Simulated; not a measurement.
# La6Sb2O6, PBE: a self-consistent calculation at fixed positions

Program: an electronic-structure code (development build), plane waves with its own PAW datasets. The cell matches entry 4102587 of the Crystallography Open Database, at 1.000 times its volume per atom.

## Input

Lengths are in Å, energies in eV and positions fractional. Keys for the starting density, mixing and convergence are left out.

```yaml
crystal:
  lattice:
    - [0.0, 4.104909, 0.0]
    - [6.927846, -2.052454, 0.0]
    - [-1.028947, 2.052454, -10.841859]
  atoms:
    - { symbol: La, position: [0.61891, 0.79292, 0.5551] }
    - { symbol: La, position: [0.38109, 0.20708, 0.4449] }
    - { symbol: La, position: [0.62741, 0.35633, 0.10151] }
    - { symbol: La, position: [0.37259, 0.64367, 0.89849] }
    - { symbol: La, position: [0.15413, 0.10214, 0.79388] }
    - { symbol: La, position: [0.84587, 0.89786, 0.20612] }
    - { symbol: Sb, position: [0.12196, 0.56169, 0.31777] }
    - { symbol: Sb, position: [0.87804, 0.43831, 0.68223] }
    - { symbol: O, position: [0.1891, 0.9672, 0.589] }
    - { symbol: O, position: [0.8109, 0.0328, 0.411] }
    - { symbol: O, position: [0.4367, 0.0751, 0.2017] }
    - { symbol: O, position: [0.5633, 0.9249, 0.7983] }
    - { symbol: O, position: [0.1614, 0.3105, 0.9877] }
    - { symbol: O, position: [0.8386, 0.6895, 0.0123] }
kpoints:
  mp_grid: { grid: [5, 3, 2], shift: [0.5, 0.5, 0.0] }
magnetization:
  spin_polarized: false
scf:
  occupations: { method: fermi_dirac }
  lower_state_search: "off"
hamiltonian:
  pseudopotentials: { kind: paw }
  xc: pbe
basis:
  ecutwfc: 420
```

## Result

- Free energy: -53898.8777 eV per cell, -3849.9198 eV per atom (its zero depends on the PAW datasets)
- Energy extrapolated to zero smearing: -53898.8766 eV per cell
- Valence electrons: 132
- k-points at the start of the run: 16
- Spin: not polarised

Electrons near each atom are the smooth valence density's integral over a sphere (radii in Å: La 1.40, Sb 1.40, O 0.95). The spheres may overlap, only waves up to 11 Å⁻¹ are summed, and the values aren't ionic charges.

| Atom | Electrons |
|---|---|
| La 1 | 8.21 |
| La 2 | 8.21 |
| La 3 | 8.28 |
| La 4 | 8.28 |
| La 5 | 8.28 |
| La 6 | 8.28 |
| Sb 7 | 13.23 |
| Sb 8 | 13.23 |
| O 9 | 5.71 |
| O 10 | 5.71 |
| O 11 | 5.67 |
| O 12 | 5.67 |
| O 13 | 5.66 |
| O 14 | 5.66 |

Long-wave Fourier components of the smooth valence density, as its integral over the cell times exp(-iG·r), in electrons:

| h k l | d, Å | Re | Im |
|---|---|---|---|
| 0 0 1 | 10.842 | -3.95 | 0.00 |
| 0 1 -1 | 6.085 | -9.58 | 0.00 |
| 0 1 1 | 5.585 | -9.11 | 0.00 |
| 0 0 2 | 5.421 | -6.89 | 0.00 |
| 0 1 -2 | 4.472 | 1.85 | 0.00 |
| 0 1 2 | 4.079 | -4.96 | 0.00 |
| 1 0 0 | 3.890 | 5.49 | 0.00 |
| 1 -1 1 | 3.890 | 5.49 | 0.00 |
| 1 -1 0 | 3.853 | -4.18 | 0.00 |
| 1 0 1 | 3.853 | -4.18 | 0.00 |
| 0 0 3 | 3.614 | 5.86 | 0.00 |
| 1 0 -1 | 3.495 | -3.01 | 0.00 |
| 1 -1 2 | 3.495 | -3.01 | 0.00 |
| 0 2 0 | 3.448 | 13.8 | 0.00 |

This state isn't known to be the ground state.
